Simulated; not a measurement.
# BeSe, PBE: a self-consistent calculation at fixed positions

Program: an electronic-structure code (development build), plane waves with its own PAW datasets. The cell is strained, with displaced atoms. It was generated, and needn't be a real material.

## Input

Lengths are in Å, energies in eV and positions fractional. Keys for the starting density, mixing and convergence are left out.

```yaml
crystal:
  lattice:
    - [-0.007547, 2.435242, 2.524603]
    - [2.553444, -0.062533, 2.579589]
    - [2.516705, 2.45349, -0.025795]
  atoms:
    - { symbol: Be, position: [0.016587, 0.958371, 0.021018] }
    - { symbol: Se, position: [0.235629, 0.278215, 0.236277] }
kpoints:
  mp_grid: { grid: [6, 6, 6], shift: [0.5, 0.0, 0.0] }
magnetization:
  spin_polarized: false
scf:
  occupations: { method: fermi_dirac }
  lower_state_search: "off"
hamiltonian:
  pseudopotentials: { kind: paw }
  xc: pbe
basis:
  ecutwfc: 420
```

## Result

- Free energy: -5563.1865 eV per cell, -2781.5933 eV per atom (its zero depends on the PAW datasets)
- Energy extrapolated to zero smearing: -5563.1865 eV per cell
- Valence electrons: 18
- k-points at the start of the run: 108
- Spin: not polarised

Electrons near each atom are the smooth valence density's integral over a sphere (radii in Å: Be 1.31, Se 1.40). The spheres may overlap, only waves up to 11 Å⁻¹ are summed, and the values aren't ionic charges.

| Atom | Electrons |
|---|---|
| Be 1 | 2.34 |
| Se 2 | 15.34 |

Long-wave Fourier components of the smooth valence density, as its integral over the cell times exp(-iG·r), in electrons:

| h k l | d, Å | Re | Im |
|---|---|---|---|
| 0 1 0 | 2.976 | -1.39 | -10.6 |
| 0 0 1 | 2.919 | 1.45 | -10.8 |
| 1 0 0 | 2.891 | 1.48 | -10.7 |
| 1 1 1 | 2.878 | 0.52 | 10.7 |
| 1 1 0 | 2.564 | -9.40 | 0.91 |
| 0 1 1 | 2.538 | -9.32 | 0.92 |
| 1 0 1 | 2.474 | -9.04 | -1.74 |
| 1 2 1 | 1.814 | 6.83 | -1.24 |
| 0 1 -1 | 1.810 | 6.71 | -1.81 |
| 1 0 -1 | 1.794 | 6.95 | 0.03 |
| 1 -1 0 | 1.788 | 6.61 | 1.82 |
| 1 1 2 | 1.757 | 6.74 | 0.57 |
| 2 1 1 | 1.753 | 6.72 | 0.60 |
| 1 2 0 | 1.561 | 1.41 | 5.62 |

This state isn't known to be the ground state.
